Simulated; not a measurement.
# B4Ag4O4H4, a composed functional: a self-consistent calculation at fixed positions

Program: an electronic-structure code (development build), plane waves with its own PAW datasets. The cell is a known structure type with other elements put in, at an estimated volume, with no exact symmetry. It was generated, and needn't be a real material.

## Input

Lengths are in Å, energies in eV and positions fractional. Keys for the starting density, mixing and convergence are left out.

```yaml
crystal:
  lattice:
    - [5.48759368, -0.00207874, -0.00074931]
    - [-0.00249972, 6.59913262, 0.00616471]
    - [-2.04457024, 0.00529353, 4.83269235]
  atoms:
    - { symbol: B, position: [0.369073, 0.400663, 0.744026] }
    - { symbol: B, position: [0.11797, 0.880217, 0.246884] }
    - { symbol: B, position: [0.652299, 0.612569, 0.28628] }
    - { symbol: B, position: [0.863007, 0.116343, 0.733379] }
    - { symbol: Ag, position: [0.249437, 0.119489, 0.976299] }
    - { symbol: Ag, position: [0.232418, 0.619864, 0.011409] }
    - { symbol: Ag, position: [0.745458, 0.884092, 0.024852] }
    - { symbol: Ag, position: [0.756088, 0.373233, 0.992219] }
    - { symbol: O, position: [0.157125, 0.346847, 0.169145] }
    - { symbol: O, position: [0.326071, 0.855122, 0.804176] }
    - { symbol: O, position: [0.836688, 0.638257, 0.812182] }
    - { symbol: O, position: [0.65184, 0.135883, 0.18631] }
    - { symbol: H, position: [0.210345, 0.369382, 0.400714] }
    - { symbol: H, position: [0.297594, 0.860001, 0.631224] }
    - { symbol: H, position: [0.783908, 0.627215, 0.617423] }
    - { symbol: H, position: [0.708589, 0.125319, 0.387502] }
kpoints:
  mp_grid: { grid: [4, 3, 4], shift: [0.0, 0.5, 0.5] }
magnetization:
  spin_polarized: false
scf:
  occupations: { method: fermi_dirac }
  lower_state_search: "off"
hamiltonian:
  pseudopotentials: { kind: paw }
  xc: { exchange: r2scan, correlation: pbe }
basis:
  ecutwfc: 500
```

## Result

- Free energy: -33355.4107 eV per cell, -2084.7132 eV per atom (its zero depends on the PAW datasets)
- Energy extrapolated to zero smearing: -33355.3127 eV per cell
- Valence electrons: 116
- k-points at the start of the run: 24
- Spin: not polarised

Electrons near each atom are the smooth valence density's integral over a sphere (radii in Å: B 1.15, Ag 1.40, O 0.95, H 0.66). The spheres may overlap, only waves up to 11 Å⁻¹ are summed, and the values aren't ionic charges.

| Atom | Electrons |
|---|---|
| B 1 | 2.49 |
| B 2 | 2.59 |
| B 3 | 2.36 |
| B 4 | 2.51 |
| Ag 5 | 18.65 |
| Ag 6 | 18.55 |
| Ag 7 | 18.58 |
| Ag 8 | 18.57 |
| O 9 | 5.84 |
| O 10 | 6.04 |
| O 11 | 5.94 |
| O 12 | 5.95 |
| H 13 | 0.76 |
| H 14 | 1.41 |
| H 15 | 1.16 |
| H 16 | 1.06 |

Long-wave Fourier components of the smooth valence density, as its integral over the cell times exp(-iG·r), in electrons:

| h k l | d, Å | Re | Im |
|---|---|---|---|
| 0 1 0 | 6.599 | 0.83 | -0.70 |
| 1 0 0 | 5.054 | 2.38 | 0.17 |
| 0 0 1 | 4.832 | 68.6 | 0.10 |
| 1 0 -1 | 4.470 | -0.87 | -0.80 |
| 1 1 0 | 4.012 | -4.55 | 0.96 |
| 1 -1 0 | 4.012 | -5.80 | -0.28 |
| 0 1 1 | 3.902 | -6.31 | -2.01 |
| 0 1 -1 | 3.895 | 7.33 | -0.76 |
| 1 -1 -1 | 3.704 | -15.7 | 0.32 |
| 1 1 -1 | 3.698 | -15.3 | 0.30 |
| 0 2 0 | 3.300 | -0.45 | -0.41 |
| 1 0 1 | 2.963 | 4.81 | -0.37 |
| 1 2 0 | 2.763 | -28.4 | -0.07 |
| 1 -2 0 | 2.763 | 27.4 | 1.32 |

This state isn't known to be the ground state.
